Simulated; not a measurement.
# B2Lu, r2SCAN: a self-consistent calculation at fixed positions

Program: an electronic-structure code (development build), plane waves with its own PAW datasets. The cell is a known structure type with other elements put in, at an estimated volume, with no exact symmetry. It was generated, and needn't be a real material.

## Input

Lengths are in Å, energies in eV and positions fractional. Keys for the starting density, mixing and convergence are left out.

```yaml
crystal:
  lattice:
    - [3.35238429, -0.02830896, -0.05334552]
    - [-1.70070856, 2.80262826, 0.05017244]
    - [-0.06094066, 0.03099851, 3.84203331]
  atoms:
    - { symbol: B, position: [0.332204, 0.657093, 0.496908] }
    - { symbol: B, position: [0.710148, 0.310963, 0.463515] }
    - { symbol: Lu, position: [0.973451, 0.9276, 0.981153] }
kpoints:
  mp_grid: { grid: [6, 6, 5], shift: [0.0, 0.0, 0.5] }
magnetization:
  spin_polarized: false
scf:
  occupations: { method: fermi_dirac }
  lower_state_search: "off"
hamiltonian:
  pseudopotentials: { kind: paw }
  xc: r2scan
basis:
  ecutwfc: 500
```

## Result

- Free energy: -15058.7600 eV per cell, -5019.5867 eV per atom (its zero depends on the PAW datasets)
- Energy extrapolated to zero smearing: -15058.7436 eV per cell
- Valence electrons: 31
- k-points at the start of the run: 92
- Spin: not polarised

Electrons near each atom are the smooth valence density's integral over a sphere (radii in Å: B 1.15, Lu 1.40). The spheres may overlap, only waves up to 11 Å⁻¹ are summed, and the values aren't ionic charges.

| Atom | Electrons |
|---|---|
| B 1 | 2.99 |
| B 2 | 3.00 |
| Lu 3 | 23.10 |

Long-wave Fourier components of the smooth valence density, as the integral over the cell of the density times exp(-iG·r), in electrons:

| h k l | d, Å | Re | Im |
|---|---|---|---|
| 0 0 1 | 3.840 | 15.6 | 1.83 |
| 1 -1 0 | 2.894 | 14.4 | -4.38 |
| 1 0 0 | 2.851 | 15.5 | 2.91 |
| 0 1 0 | 2.788 | 13.6 | 7.12 |
| 1 -1 -1 | 2.352 | 14.6 | -6.20 |
| 1 0 -1 | 2.310 | 14.7 | 0.58 |
| 0 1 1 | 2.273 | 12.4 | 7.79 |
| 1 -1 1 | 2.272 | 14.8 | -2.47 |
| 1 0 1 | 2.269 | 14.3 | 3.95 |
| 0 1 -1 | 2.239 | 14.0 | 4.57 |
| 0 0 2 | 1.920 | 12.3 | 2.99 |
| 2 -1 0 | 1.675 | 10.3 | -1.33 |
| 1 -2 0 | 1.637 | 7.43 | -6.69 |
| 1 -1 -2 | 1.627 | 8.23 | -4.78 |

This state isn't known to be the ground state.
